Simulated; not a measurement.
# Li2S2O6F2, a composed functional: a self-consistent calculation at fixed positions

Program: an electronic-structure code (development build), plane waves with its own PAW datasets. The cell is strained, with displaced atoms. It was generated, and needn't be a real material.

## Input

Lengths are in Å, energies in eV and positions fractional. Keys for the starting density, mixing and convergence are left out.

```yaml
crystal:
  lattice:
    - [4.189757, 3.795014, -0.020583]
    - [4.14924, -3.749605, -0.009344]
    - [0.017452, 0.007345, -4.879933]
  atoms:
    - { symbol: Li, position: [0.195779, 0.811335, 0.995126] }
    - { symbol: Li, position: [0.816296, 0.190498, 0.998765] }
    - { symbol: S, position: [0.292818, 0.294263, 0.728865] }
    - { symbol: S, position: [0.71242, 0.714069, 0.280237] }
    - { symbol: O, position: [0.531392, 0.223783, 0.775696] }
    - { symbol: O, position: [0.787116, 0.471876, 0.209733] }
    - { symbol: O, position: [0.464295, 0.797673, 0.236591] }
    - { symbol: O, position: [0.206103, 0.529629, 0.785691] }
    - { symbol: F, position: [0.274799, 0.288396, 0.430456] }
    - { symbol: F, position: [0.719312, 0.719656, 0.581271] }
    - { symbol: O, position: [0.141094, 0.141317, 0.834584] }
    - { symbol: O, position: [0.858355, 0.872374, 0.175262] }
kpoints:
  mp_grid: { grid: [3, 3, 4], shift: [0.0, 0.5, 0.0] }
magnetization:
  spin_polarized: false
scf:
  occupations: { method: fermi_dirac }
  lower_state_search: "off"
hamiltonian:
  pseudopotentials: { kind: paw }
  xc: { exchange: slater, correlation: pbe }
basis:
  ecutwfc: 420
```

## Result

- Free energy: -6957.9345 eV per cell, -579.8279 eV per atom (its zero depends on the PAW datasets)
- Energy extrapolated to zero smearing: -6957.9345 eV per cell
- Valence electrons: 68
- k-points at the start of the run: 19
- Spin: not polarised

Electrons near each atom are the smooth valence density's integral over a sphere (radii in Å: Li 1.40, S 1.32, O 0.95, F 0.96). The spheres may overlap, only waves up to 11 Å⁻¹ are summed, and the values aren't ionic charges.

| Atom | Electrons |
|---|---|
| Li 1 | 3.48 |
| Li 2 | 3.57 |
| S 3 | 12.04 |
| S 4 | 11.43 |
| O 5 | 6.04 |
| O 6 | 5.98 |
| O 7 | 5.94 |
| O 8 | 6.06 |
| F 9 | 6.91 |
| F 10 | 6.89 |
| O 11 | 6.10 |
| O 12 | 6.09 |

Long-wave Fourier components of the smooth valence density, as its integral over the cell times exp(-iG·r), in electrons:

| h k l | d, Å | Re | Im |
|---|---|---|---|
| 1 0 0 | 5.625 | -3.78 | -0.20 |
| 0 1 0 | 5.564 | -4.22 | -0.33 |
| 0 0 1 | 4.880 | 1.24 | 0.36 |
| 1 1 0 | 4.169 | -15.6 | 0.20 |
| 1 -1 0 | 3.772 | 16.4 | 0.69 |
| 1 0 1 | 3.699 | 20.6 | -0.05 |
| 0 1 1 | 3.674 | 19.9 | -1.94 |
| 1 0 -1 | 3.673 | -8.70 | 0.08 |
| 0 1 -1 | 3.664 | -9.80 | 0.38 |
| 1 1 1 | 3.181 | 1.97 | -0.42 |
| 1 1 -1 | 3.159 | 23.1 | -0.10 |
| 1 -1 1 | 2.989 | -9.21 | 0.02 |
| 1 -1 -1 | 2.980 | -10.6 | -1.31 |
| 2 0 0 | 2.812 | -17.1 | -0.17 |

This state isn't known to be the ground state.
